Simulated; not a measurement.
# Cs2PdC2, PBE: a self-consistent calculation at fixed positions

Program: an electronic-structure code (development build), plane waves with its own PAW datasets. The cell is a slab in vacuum. It was generated, and needn't be a real material.

## Input

Lengths are in Å, energies in eV and positions fractional. Keys for the starting density, mixing and convergence are left out.

```yaml
crystal:
  lattice:
    - [5.651501, 0.0, 0.0]
    - [2.699064, 4.866718, 0.0]
    - [0.0, 0.0, 18.179916]
  atoms:
    - { symbol: Cs, position: [0.336073, 0.319579, 0.223298] }
    - { symbol: Cs, position: [0.670696, 0.66192, 0.064962] }
    - { symbol: Pd, position: [0.004227, 0.996545, 0.144227] }
    - { symbol: C, position: [0.996971, 0.983169, 0.253918] }
    - { symbol: C, position: [0.999184, 0.001919, 0.037113] }
kpoints:
  mp_grid: { grid: [4, 4, 1], shift: [0.5, 0.0, 0.0] }
magnetization:
  spin_polarized: false
scf:
  occupations: { method: gaussian, width: 0.1129 }
  lower_state_search: "off"
hamiltonian:
  pseudopotentials: { kind: paw }
  xc: pbe
basis:
  ecutwfc: 420
```

## Result

- Free energy: -18807.7821 eV per cell, -3761.5564 eV per atom (its zero depends on the PAW datasets)
- Energy extrapolated to zero smearing: -18807.7353 eV per cell
- Valence electrons: 44
- k-points at the start of the run: 8
- Spin: not polarised

Electrons near each atom are the smooth valence density's integral over a sphere (radii in Å: Cs 1.40, Pd 1.40, C 1.06). The spheres may overlap, only waves up to 11 Å⁻¹ are summed, and the values aren't ionic charges.

| Atom | Electrons |
|---|---|
| Cs 1 | 6.69 |
| Cs 2 | 6.69 |
| Pd 3 | 17.49 |
| C 4 | 3.25 |
| C 5 | 3.30 |

Long-wave Fourier components of the smooth valence density, as its integral over the cell times exp(-iG·r), in electrons:

| h k l | d, Å | Re | Im |
|---|---|---|---|
| 0 0 1 | 18.180 | 24.1 | -30.9 |
| 0 0 2 | 9.090 | -6.53 | -26.4 |
| 0 0 3 | 6.060 | -12.6 | -5.79 |
| 1 0 0 | 4.942 | 16.2 | -0.20 |
| 0 1 0 | 4.867 | 16.4 | 0.33 |
| 1 1 0 | 4.832 | 15.8 | 0.10 |
| 1 0 1 | 4.769 | 6.46 | -8.53 |
| 1 0 -1 | 4.769 | 12.4 | 15.4 |
| 0 1 1 | 4.701 | 6.82 | -8.71 |
| 0 1 -1 | 4.701 | 11.7 | 15.9 |
| 1 1 1 | 4.670 | 12.2 | -15.3 |
| 1 1 -1 | 4.670 | 6.35 | 7.95 |
| 0 0 4 | 4.545 | -4.13 | 1.97 |
| 1 0 2 | 4.342 | -1.50 | -5.31 |

This state isn't known to be the ground state.
